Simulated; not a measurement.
# Cs2Sm2Mn2Se6, PBE: a self-consistent calculation at fixed positions

Program: an electronic-structure code (development build), plane waves with its own PAW datasets. The cell is strained, with displaced atoms. It was generated, and needn't be a real material.

## Input

Lengths are in Å, energies in eV and positions fractional. Keys for the starting density, mixing and convergence are left out.

```yaml
crystal:
  lattice:
    - [4.280914, -0.005325, 0.016594]
    - [2.150274, -7.894649, -0.004066]
    - [-0.0437, -0.017658, -11.277745]
  atoms:
    - { symbol: Cs, position: [0.777262, 0.518773, 0.755842] }
    - { symbol: Cs, position: [0.289993, 0.492483, 0.242068] }
    - { symbol: Sm, position: [0.980985, 0.011809, 0.986664] }
    - { symbol: Sm, position: [0.987834, 0.970878, 0.484816] }
    - { symbol: Mn, position: [0.399891, 0.079151, 0.767164] }
    - { symbol: Mn, position: [0.536524, 0.925557, 0.270884] }
    - { symbol: Se, position: [0.374282, 0.249453, 0.954329] }
    - { symbol: Se, position: [0.604343, 0.768898, 0.423164] }
    - { symbol: Se, position: [0.582328, 0.791185, 0.080593] }
    - { symbol: Se, position: [0.378816, 0.284369, 0.588307] }
    - { symbol: Se, position: [0.981663, 0.86086, 0.744317] }
    - { symbol: Se, position: [0.881132, 0.102581, 0.2416] }
kpoints:
  mp_grid: { grid: [4, 3, 2], shift: [0.5, 0.0, 0.5] }
magnetization:
  spin_polarized: false
scf:
  occupations: { method: fermi_dirac }
  lower_state_search: "off"
hamiltonian:
  pseudopotentials: { kind: paw }
  xc: pbe
basis:
  ecutwfc: 420
```

## Result

- Free energy: -68443.8899 eV per cell, -5703.6575 eV per atom (its zero depends on the PAW datasets)
- Energy extrapolated to zero smearing: -68442.9675 eV per cell
- Valence electrons: 176
- k-points at the start of the run: 12
- Spin: not polarised

Electrons near each atom are the smooth valence density's integral over a sphere (radii in Å: Cs 1.40, Sm 1.40, Mn 1.40, Se 1.40). The spheres may overlap, only waves up to 11 Å⁻¹ are summed, and the values aren't ionic charges.

| Atom | Electrons |
|---|---|
| Cs 1 | 6.72 |
| Cs 2 | 6.69 |
| Sm 3 | 13.68 |
| Sm 4 | 13.69 |
| Mn 5 | 14.07 |
| Mn 6 | 14.78 |
| Se 7 | 15.06 |
| Se 8 | 15.37 |
| Se 9 | 15.07 |
| Se 10 | 14.89 |
| Se 11 | 14.98 |
| Se 12 | 15.08 |

Long-wave Fourier components of the smooth valence density, as its integral over the cell times exp(-iG·r), in electrons:

| h k l | d, Å | Re | Im |
|---|---|---|---|
| 0 0 1 | 11.277 | 2.18 | -2.22 |
| 0 1 0 | 7.892 | 62.6 | 3.87 |
| 0 1 1 | 6.476 | 21.2 | -15.0 |
| 0 1 -1 | 6.456 | -13.1 | -1.23 |
| 0 0 2 | 5.639 | -7.32 | 2.84 |
| 0 1 2 | 4.595 | -10.8 | 5.19 |
| 0 1 -2 | 4.581 | -0.72 | -12.7 |
| 1 1 0 | 4.134 | -16.6 | 12.8 |
| 1 0 0 | 4.129 | -17.6 | 4.35 |
| 0 2 0 | 3.946 | -2.96 | 16.1 |
| 1 1 -1 | 3.890 | 16.2 | 2.82 |
| 1 0 -1 | 3.888 | -22.5 | -12.5 |
| 1 1 1 | 3.873 | -20.1 | -8.57 |
| 1 0 1 | 3.867 | 20.4 | 6.70 |

This state isn't known to be the ground state.
